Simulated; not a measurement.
# Sb2Co2, PBEsol: a self-consistent calculation at fixed positions

Program: an electronic-structure code (development build), plane waves with its own PAW datasets. The cell is strained, with displaced atoms. It was generated, and needn't be a real material.

## Input

Lengths are in Å, energies in eV and positions fractional. Keys for the starting density, mixing and convergence are left out.

```yaml
crystal:
  lattice:
    - [3.962504, 0.015279, 0.041447]
    - [-1.96802, 3.438775, 0.100597]
    - [0.054965, 0.185779, 5.142332]
  atoms:
    - { symbol: Sb, position: [0.378761, 0.708801, 0.281154] }
    - { symbol: Sb, position: [0.668853, 0.335726, 0.800743] }
    - { symbol: Co, position: [0.052912, 0.043642, 0.02052] }
    - { symbol: Co, position: [0.010104, 0.00521, 0.537632] }
kpoints:
  mp_grid: { grid: [5, 5, 4], shift: [0.0, 0.5, 0.0] }
magnetization:
  spin_polarized: false
scf:
  occupations: { method: fermi_dirac, width: 0.029 }
  lower_state_search: "off"
hamiltonian:
  pseudopotentials: { kind: paw }
  xc: pbesol
basis:
  ecutwfc: 420
```

## Result

- Free energy: -23002.4943 eV per cell, -5750.6236 eV per atom (its zero depends on the PAW datasets)
- Energy extrapolated to zero smearing: -23002.4901 eV per cell
- Valence electrons: 64
- k-points at the start of the run: 51
- Spin: not polarised

Electrons near each atom are the smooth valence density's integral over a sphere (radii in Å: Sb 1.40, Co 1.39). The spheres may overlap, only waves up to 11 Å⁻¹ are summed, and the values aren't ionic charges.

| Atom | Electrons |
|---|---|
| Sb 1 | 13.22 |
| Sb 2 | 13.27 |
| Co 3 | 17.00 |
| Co 4 | 16.81 |

Long-wave Fourier components of the smooth valence density, as the integral over the cell of the density times exp(-iG·r), in electrons:

| h k l | d, Å | Re | Im |
|---|---|---|---|
| 0 0 1 | 5.132 | 1.74 | 1.24 |
| 1 0 0 | 3.443 | 14.3 | -3.47 |
| 0 1 0 | 3.440 | 18.9 | -3.03 |
| 1 -1 0 | 3.424 | 17.3 | -1.11 |
| 0 1 1 | 2.956 | 13.9 | -7.67 |
| 1 0 1 | 2.933 | -13.9 | 3.76 |
| 1 -1 -1 | 2.871 | -14.6 | -5.42 |
| 1 -1 1 | 2.825 | 13.8 | -2.77 |
| 1 0 -1 | 2.791 | 12.3 | -3.25 |
| 0 1 -1 | 2.768 | -15.3 | -6.06 |
| 0 0 2 | 2.566 | 8.11 | -0.64 |
| 0 1 2 | 2.131 | 22.5 | -13.8 |
| 1 0 2 | 2.112 | 21.9 | -14.6 |
| 1 -1 -2 | 2.071 | 22.6 | 8.38 |

This state isn't known to be the ground state. Spin polarisation was switched off, and a magnetic state may lie much lower.
